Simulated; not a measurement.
# MoCl6CsK, r2SCAN: a self-consistent calculation at fixed positions

Program: an electronic-structure code (development build), plane waves with its own PAW datasets. The cell is a crystal's, with a point defect. It was generated, and needn't be a real material.

## Input

Lengths are in Å, energies in eV and positions fractional. Keys for the starting density, mixing and convergence are left out.

```yaml
crystal:
  lattice:
    - [-0.016796, 5.105861, 5.060022]
    - [5.080935, 0.028309, 5.014916]
    - [5.097233, 5.077054, 0.012011]
  atoms:
    - { symbol: Mo, position: [0.980365, 0.036579, 0.996185] }
    - { symbol: Cl, position: [0.756342, 0.237886, 0.254863] }
    - { symbol: Cl, position: [0.239285, 0.738601, 0.240958] }
    - { symbol: Cl, position: [0.245578, 0.752976, 0.741412] }
    - { symbol: Cl, position: [0.78724, 0.248983, 0.741312] }
    - { symbol: Cl, position: [0.24639, 0.22703, 0.807094] }
    - { symbol: Cl, position: [0.779431, 0.737915, 0.20855] }
    - { symbol: Cs, position: [0.267468, 0.24384, 0.277579] }
    - { symbol: K, position: [0.752237, 0.800898, 0.667121] }
kpoints:
  mp_grid: { grid: [3, 3, 3], shift: [0.0, 0.5, 0.5] }
magnetization:
  spin_polarized: false
scf:
  occupations: { method: fermi_dirac }
  lower_state_search: "off"
hamiltonian:
  pseudopotentials: { kind: paw }
  xc: r2scan
basis:
  ecutwfc: 500
```

## Result

- Free energy: -18710.9167 eV per cell, -2078.9907 eV per atom (its zero depends on the PAW datasets)
- Energy extrapolated to zero smearing: -18710.7463 eV per cell
- Valence electrons: 74
- k-points at the start of the run: 14
- Spin: not polarised

Electrons near each atom are the smooth valence density's integral over a sphere (radii in Å: Mo 1.40, Cl 1.28, Cs 1.40, K 1.40). The spheres may overlap, only waves up to 11 Å⁻¹ are summed, and the values aren't ionic charges.

| Atom | Electrons |
|---|---|
| Mo 1 | 12.40 |
| Cl 2 | 6.25 |
| Cl 3 | 6.20 |
| Cl 4 | 6.18 |
| Cl 5 | 6.27 |
| Cl 6 | 6.25 |
| Cl 7 | 6.19 |
| Cs 8 | 6.70 |
| K 9 | 7.79 |

Long-wave Fourier components of the smooth valence density, as its integral over the cell times exp(-iG·r), in electrons:

| h k l | d, Å | Re | Im |
|---|---|---|---|
| 1 0 0 | 5.888 | 14.2 | 1.88 |
| 1 1 1 | 5.862 | 14.2 | -1.72 |
| 0 0 1 | 5.843 | 9.81 | 0.02 |
| 0 1 0 | 5.818 | 14.3 | -1.77 |
| 0 1 1 | 5.097 | 8.56 | -1.60 |
| 1 0 1 | 5.077 | 9.96 | -1.16 |
| 1 1 0 | 5.031 | 9.38 | 1.00 |
| 1 -1 0 | 3.597 | 9.05 | 3.99 |
| 1 1 2 | 3.597 | 7.33 | 0.10 |
| 2 1 1 | 3.594 | 10.2 | 1.64 |
| 1 0 -1 | 3.592 | 9.59 | -2.56 |
| 1 2 1 | 3.569 | 9.20 | -5.27 |
| 0 1 -1 | 3.554 | 8.15 | -6.69 |
| 1 -1 -1 | 3.078 | 9.30 | 0.14 |

This state isn't known to be the ground state.
